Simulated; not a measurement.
# Cd2Ru5O8, a composed functional: a self-consistent calculation at fixed positions

Program: an electronic-structure code (development build), plane waves with its own PAW datasets. The cell is a crystal's, with a point defect. It was generated, and needn't be a real material.

## Input

Lengths are in Å, energies in eV and positions fractional. Keys for the starting density, mixing and convergence are left out.

```yaml
crystal:
  lattice:
    - [5.749531, 0.052618, -0.186112]
    - [0.052618, 5.622385, -0.049182]
    - [-0.186112, -0.049182, 5.581916]
  atoms:
    - { symbol: Cd, position: [0.980949, 0.018577, 0.016253] }
    - { symbol: Cd, position: [0.488195, 0.473831, 0.495359] }
    - { symbol: Ru, position: [0.237635, 0.010223, 0.467134] }
    - { symbol: Ru, position: [0.52473, 0.729838, 0.006588] }
    - { symbol: Ru, position: [0.75071, 0.005484, 0.497954] }
    - { symbol: Ru, position: [0.987997, 0.474413, 0.758316] }
    - { symbol: Ru, position: [0.988086, 0.49598, 0.254858] }
    - { symbol: O, position: [0.2246, 0.248927, 0.219047] }
    - { symbol: O, position: [0.24175, 0.743235, 0.742365] }
    - { symbol: O, position: [0.747411, 0.735962, 0.257256] }
    - { symbol: O, position: [0.738846, 0.245808, 0.733359] }
    - { symbol: O, position: [0.759247, 0.725018, 0.761846] }
    - { symbol: O, position: [0.741654, 0.239049, 0.237408] }
    - { symbol: O, position: [0.257665, 0.241537, 0.750171] }
    - { symbol: O, position: [0.281285, 0.769689, 0.250666] }
kpoints:
  mp_grid: { grid: [3, 3, 3], shift: [0.5, 0.5, 0.5] }
magnetization:
  spin_polarized: false
scf:
  occupations: { method: fermi_dirac }
  lower_state_search: "off"
hamiltonian:
  pseudopotentials: { kind: paw }
  xc:
    exchange: { pbe: { weight: 1.0, kappa: 0.826, mu: 0.1334 } }
    correlation: { pbe: { weight: 1.0, beta: 0.0429 } }
basis:
  ecutwfc: 420
```

## Result

- Free energy: -49999.1359 eV per cell, -3333.2757 eV per atom (its zero depends on the PAW datasets)
- Energy extrapolated to zero smearing: -49998.8426 eV per cell
- Valence electrons: 168
- k-points at the start of the run: 14
- Spin: not polarised

Electrons near each atom are the smooth valence density's integral over a sphere (radii in Å: Cd 1.40, Ru 1.40, O 0.95). The spheres may overlap, only waves up to 11 Å⁻¹ are summed, and the values aren't ionic charges.

| Atom | Electrons |
|---|---|
| Cd 1 | 18.76 |
| Cd 2 | 18.66 |
| Ru 3 | 15.66 |
| Ru 4 | 15.51 |
| Ru 5 | 15.56 |
| Ru 6 | 15.54 |
| Ru 7 | 15.49 |
| O 8 | 5.70 |
| O 9 | 5.60 |
| O 10 | 5.83 |
| O 11 | 5.72 |
| O 12 | 5.72 |
| O 13 | 5.62 |
| O 14 | 5.59 |
| O 15 | 5.74 |

Long-wave Fourier components of the smooth valence density, as its integral over the cell times exp(-iG·r), in electrons:

| h k l | d, Å | Re | Im |
|---|---|---|---|
| 1 0 0 | 5.739 | 14.1 | 5.10 |
| 0 1 0 | 5.621 | -1.49 | 4.38 |
| 0 0 1 | 5.572 | -12.2 | -5.68 |
| 1 0 -1 | 4.136 | 20.7 | 4.30 |
| 1 1 0 | 4.052 | 7.79 | -13.8 |
| 0 1 -1 | 3.991 | 4.21 | 16.9 |
| 1 -1 0 | 3.981 | 11.6 | 12.9 |
| 0 1 1 | 3.925 | 7.55 | 7.63 |
| 1 0 1 | 3.873 | 17.0 | 3.44 |
| 1 1 -1 | 3.372 | 1.37 | -12.8 |
| 1 -1 -1 | 3.292 | 2.64 | 16.4 |
| 1 1 1 | 3.190 | -5.50 | -15.3 |
| 1 -1 1 | 3.189 | 2.34 | 11.8 |
| 2 0 0 | 2.870 | 1.22 | 3.23 |

This state isn't known to be the ground state.
